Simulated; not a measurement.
# O8TaRb3, PBE: a self-consistent calculation at fixed positions

Program: an electronic-structure code (development build), plane waves with its own PAW datasets. The cell is strained, with displaced atoms. It was generated, and needn't be a real material.

## Input

Lengths are in Å, energies in eV and positions fractional. Keys for the starting density, mixing and convergence are left out.

```yaml
crystal:
  lattice:
    - [-3.452095, 3.477355, 3.946782]
    - [3.464617, -3.476712, 3.957174]
    - [3.44413, 3.468747, -3.94622]
  atoms:
    - { symbol: O, position: [0.357093, 0.340525, 0.297901] }
    - { symbol: O, position: [0.635776, 0.915181, 0.007912] }
    - { symbol: O, position: [0.089913, 0.074621, 0.7282] }
    - { symbol: O, position: [0.949929, 0.679778, 0.01096] }
    - { symbol: Ta, position: [0.020067, 0.98712, 0.011108] }
    - { symbol: Rb, position: [0.493624, 0.51054, 0.008373] }
    - { symbol: O, position: [0.26757, 0.282603, 0.414263] }
    - { symbol: O, position: [0.704741, 0.127256, 0.004264] }
    - { symbol: O, position: [0.849329, 0.848549, 0.568024] }
    - { symbol: O, position: [0.150982, 0.701731, 0.966482] }
    - { symbol: Rb, position: [0.789251, 0.270658, 0.516887] }
    - { symbol: Rb, position: [0.237516, 0.746438, 0.517441] }
kpoints:
  mp_grid: { grid: [4, 4, 4], shift: [0.0, 0.0, 0.0] }
magnetization:
  spin_polarized: false
scf:
  occupations: { method: fermi_dirac }
  lower_state_search: "off"
hamiltonian:
  pseudopotentials: { kind: paw }
  xc: pbe
basis:
  ecutwfc: 420
```

## Result

- Free energy: -24266.0571 eV per cell, -2022.1714 eV per atom (its zero depends on the PAW datasets)
- Energy extrapolated to zero smearing: -24266.0566 eV per cell
- Valence electrons: 88
- k-points at the start of the run: 36
- Spin: not polarised

Electrons near each atom are the smooth valence density's integral over a sphere (radii in Å: O 0.95, Ta 1.40, Rb 1.40). The spheres may overlap, only waves up to 11 Å⁻¹ are summed, and the values aren't ionic charges.

| Atom | Electrons |
|---|---|
| O 1 | 6.27 |
| O 2 | 5.89 |
| O 3 | 5.72 |
| O 4 | 5.90 |
| Ta 5 | 11.48 |
| Rb 6 | 7.54 |
| O 7 | 6.26 |
| O 8 | 5.87 |
| O 9 | 5.68 |
| O 10 | 5.81 |
| Rb 11 | 7.55 |
| Rb 12 | 7.54 |

Long-wave Fourier components of the smooth valence density, as the integral over the cell of the density times exp(-iG·r), in electrons:

| h k l | d, Å | Re | Im |
|---|---|---|---|
| 1 0 0 | 5.218 | 12.2 | -3.17 |
| 0 1 -1 | 5.217 | 14.1 | 3.62 |
| 0 1 0 | 5.210 | 10.6 | 2.31 |
| 1 0 -1 | 5.194 | 6.29 | -2.24 |
| 1 -1 0 | 4.904 | 12.8 | -0.60 |
| 0 0 1 | 4.893 | 12.6 | 0.44 |
| 1 1 -1 | 3.952 | -1.33 | 0.85 |
| 1 -1 1 | 3.473 | 1.92 | -3.57 |
| 1 -1 -1 | 3.454 | 1.05 | 2.14 |
| 0 2 -1 | 3.080 | 12.8 | -16.4 |
| 1 1 0 | 3.078 | 11.9 | 16.3 |
| 2 0 -1 | 3.074 | 14.1 | -18.6 |
| 1 1 -2 | 3.071 | 14.7 | 18.9 |
| 1 -2 1 | 2.892 | -0.34 | 12.3 |

This state isn't known to be the ground state.
